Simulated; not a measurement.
# Ru2YbGe2, PBE: a self-consistent calculation at fixed positions

Program: an electronic-structure code (development build), plane waves with its own PAW datasets. The cell is a known structure type with other elements put in, at an estimated volume. It was generated, and needn't be a real material.

## Input

Lengths are in Å, energies in eV and positions fractional. Keys for the starting density, mixing and convergence are left out.

```yaml
crystal:
  lattice:
    - [0.0, 4.235725, 0.0]
    - [4.235725, 0.0, 0.0]
    - [2.117862, 2.117862, -4.848794]
  atoms:
    - { symbol: Ru, position: [0.75, 0.25, 0.5] }
    - { symbol: Ru, position: [0.25, 0.75, 0.5] }
    - { symbol: Yb, position: [0.0, 0.0, 0.0] }
    - { symbol: Ge, position: [0.375, 0.375, 0.25] }
    - { symbol: Ge, position: [0.625, 0.625, 0.75] }
kpoints:
  mp_grid: { grid: [5, 5, 4], shift: [0.0, 0.0, 0.0] }
magnetization:
  spin_polarized: false
scf:
  occupations: { method: fermi_dirac, width: 0.0898 }
  lower_state_search: "off"
hamiltonian:
  pseudopotentials: { kind: paw }
  xc: pbe
basis:
  ecutwfc: 420
```

## Result

- Free energy: -34144.9629 eV per cell, -6828.9926 eV per atom (its zero depends on the PAW datasets)
- Energy extrapolated to zero smearing: -34144.8780 eV per cell
- Valence electrons: 84
- k-points at the start of the run: 33
- Spin: not polarised

Electrons near each atom are the smooth valence density's integral over a sphere (radii in Å: Ru 1.40, Yb 1.40, Ge 1.40). The spheres may overlap, only waves up to 11 Å⁻¹ are summed, and the values aren't ionic charges.

| Atom | Electrons |
|---|---|
| Ru 1 | 15.41 |
| Ru 2 | 15.41 |
| Yb 3 | 22.04 |
| Ge 4 | 13.55 |
| Ge 5 | 13.55 |

Long-wave Fourier components of the smooth valence density, as its integral over the cell times exp(-iG·r), in electrons:

| h k l | d, Å | Re | Im |
|---|---|---|---|
| 0 0 1 | 4.849 | -5.98 | 0.00 |
| 0 1 0 | 3.882 | 3.15 | 0.00 |
| 1 0 0 | 3.882 | 3.15 | 0.00 |
| 0 1 1 | 3.882 | 3.15 | 0.00 |
| 1 0 1 | 3.882 | 3.15 | 0.00 |
| 1 1 1 | 2.995 | 16.4 | 0.00 |
| 1 -1 0 | 2.995 | 16.4 | 0.00 |
| 0 1 -1 | 2.570 | 27.3 | 0.00 |
| 1 0 -1 | 2.570 | 27.3 | 0.00 |
| 0 1 2 | 2.570 | 27.3 | 0.00 |
| 1 0 2 | 2.570 | 27.3 | 0.00 |
| 1 -1 1 | 2.548 | 31.0 | 0.00 |
| 1 -1 -1 | 2.548 | 31.0 | 0.00 |
| 1 1 0 | 2.548 | 31.0 | 0.00 |

This state isn't known to be the ground state.
